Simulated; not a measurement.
# HoS2, PBE: a self-consistent calculation at fixed positions

Program: an electronic-structure code (development build), plane waves with its own PAW datasets. The cell is a known structure type with other elements put in, at an estimated volume. It was generated, and needn't be a real material.

## Input

Lengths are in Å, energies in eV and positions fractional. Keys for the starting density, mixing and convergence are left out.

```yaml
crystal:
  lattice:
    - [0.0, 3.127752, 3.127752]
    - [3.127752, 0.0, 3.127752]
    - [3.127752, 3.127752, 0.0]
  atoms:
    - { symbol: Ho, position: [0.0, 0.0, 0.0] }
    - { symbol: S, position: [0.25, 0.25, 0.25] }
    - { symbol: S, position: [0.75, 0.75, 0.75] }
kpoints:
  mp_grid: { grid: [5, 5, 5], shift: [0.0, 0.0, 0.0] }
magnetization:
  spin_polarized: false
scf:
  occupations: { method: cold, width: 0.0139 }
  lower_state_search: "off"
hamiltonian:
  pseudopotentials: { kind: paw }
  xc: pbe
basis:
  ecutwfc: 420
```

## Result

- Free energy: -13124.5863 eV per cell, -4374.8621 eV per atom (its zero depends on the PAW datasets)
- Energy extrapolated to zero smearing: -13124.5858 eV per cell
- Valence electrons: 33
- k-points at the start of the run: 10
- Spin: not polarised

Electrons near each atom are the smooth valence density's integral over a sphere (radii in Å: Ho 1.40, S 1.32). The spheres may overlap, only waves up to 11 Å⁻¹ are summed, and the values aren't ionic charges.

| Atom | Electrons |
|---|---|
| Ho 1 | 19.08 |
| S 2 | 5.33 |
| S 3 | 5.33 |

Long-wave Fourier components of the smooth valence density, as its integral over the cell times exp(-iG·r), in electrons:

| h k l | d, Å | Re | Im |
|---|---|---|---|
| 0 0 1 | 3.612 | 15.2 | 0.00 |
| 0 1 0 | 3.612 | 15.2 | 0.00 |
| 1 0 0 | 3.612 | 15.2 | 0.00 |
| 1 1 1 | 3.612 | 15.2 | 0.00 |
| 0 1 1 | 3.128 | 8.26 | 0.00 |
| 1 0 1 | 3.128 | 8.26 | 0.00 |
| 1 1 0 | 3.128 | 8.26 | 0.00 |
| 0 1 -1 | 2.212 | 12.9 | 0.00 |
| 1 0 -1 | 2.212 | 12.9 | 0.00 |
| 1 1 2 | 2.212 | 12.9 | 0.00 |
| 1 -1 0 | 2.212 | 12.9 | 0.00 |
| 1 2 1 | 2.212 | 12.9 | 0.00 |
| 2 1 1 | 2.212 | 12.9 | 0.00 |
| 0 1 2 | 1.886 | 8.62 | 0.00 |

This state isn't known to be the ground state.
